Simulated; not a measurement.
# I3CsGe, BLYP: a self-consistent calculation at fixed positions

Program: an electronic-structure code (development build), plane waves with its own PAW datasets. The cell is strained, with displaced atoms. It was generated, and needn't be a real material.

## Input

Lengths are in Å, energies in eV and positions fractional. Keys for the starting density, mixing and convergence are left out.

```yaml
crystal:
  lattice:
    - [4.060252, 2.316668, 3.484494]
    - [-4.143417, 2.374023, 3.543638]
    - [0.008088, -4.877503, 3.641509]
  atoms:
    - { symbol: I, position: [0.511575, 0.001278, 0.513641] }
    - { symbol: I, position: [0.494577, 0.502545, 0.996405] }
    - { symbol: I, position: [0.0109, 0.507429, 0.503794] }
    - { symbol: Cs, position: [0.012098, 0.010729, 0.011765] }
    - { symbol: Ge, position: [0.549126, 0.529569, 0.541832] }
kpoints:
  mp_grid: { grid: [3, 3, 3], shift: [0.0, 0.0, 0.0] }
magnetization:
  spin_polarized: false
scf:
  occupations: { method: fermi_dirac }
  lower_state_search: "off"
hamiltonian:
  pseudopotentials: { kind: paw }
  xc: blyp
basis:
  ecutwfc: 420
```

## Result

- Free energy: -32591.0432 eV per cell, -6518.2086 eV per atom (its zero depends on the PAW datasets)
- Energy extrapolated to zero smearing: -32591.0432 eV per cell
- Valence electrons: 74
- k-points at the start of the run: 14
- Spin: not polarised

Electrons near each atom are the smooth valence density's integral over a sphere (radii in Å: I 1.40, Cs 1.40, Ge 1.40). The spheres may overlap, only waves up to 11 Å⁻¹ are summed, and the values aren't ionic charges.

| Atom | Electrons |
|---|---|
| I 1 | 15.12 |
| I 2 | 15.12 |
| I 3 | 15.15 |
| Cs 4 | 6.66 |
| Ge 5 | 12.60 |

Long-wave Fourier components of the smooth valence density, as its integral over the cell times exp(-iG·r), in electrons:

| h k l | d, Å | Re | Im |
|---|---|---|---|
| 0 0 1 | 6.078 | -20.1 | 4.68 |
| 0 1 0 | 5.940 | -20.3 | 2.64 |
| 1 0 0 | 5.824 | -19.9 | 2.80 |
| 0 1 1 | 4.324 | 2.15 | -5.39 |
| 1 0 1 | 4.290 | 1.37 | -8.41 |
| 1 1 0 | 4.218 | 1.99 | -3.27 |
| 0 1 -1 | 4.177 | 3.21 | 0.10 |
| 1 0 -1 | 4.125 | 3.16 | 0.06 |
| 1 -1 0 | 4.101 | 3.09 | 0.33 |
| 1 1 1 | 3.555 | 30.7 | 3.26 |
| 1 -1 1 | 3.405 | 27.7 | 2.17 |
| 1 -1 -1 | 3.394 | 27.1 | -0.62 |
| 1 1 -1 | 3.383 | 27.2 | 1.07 |
| 0 0 2 | 3.039 | 42.0 | -7.04 |

This state isn't known to be the ground state.
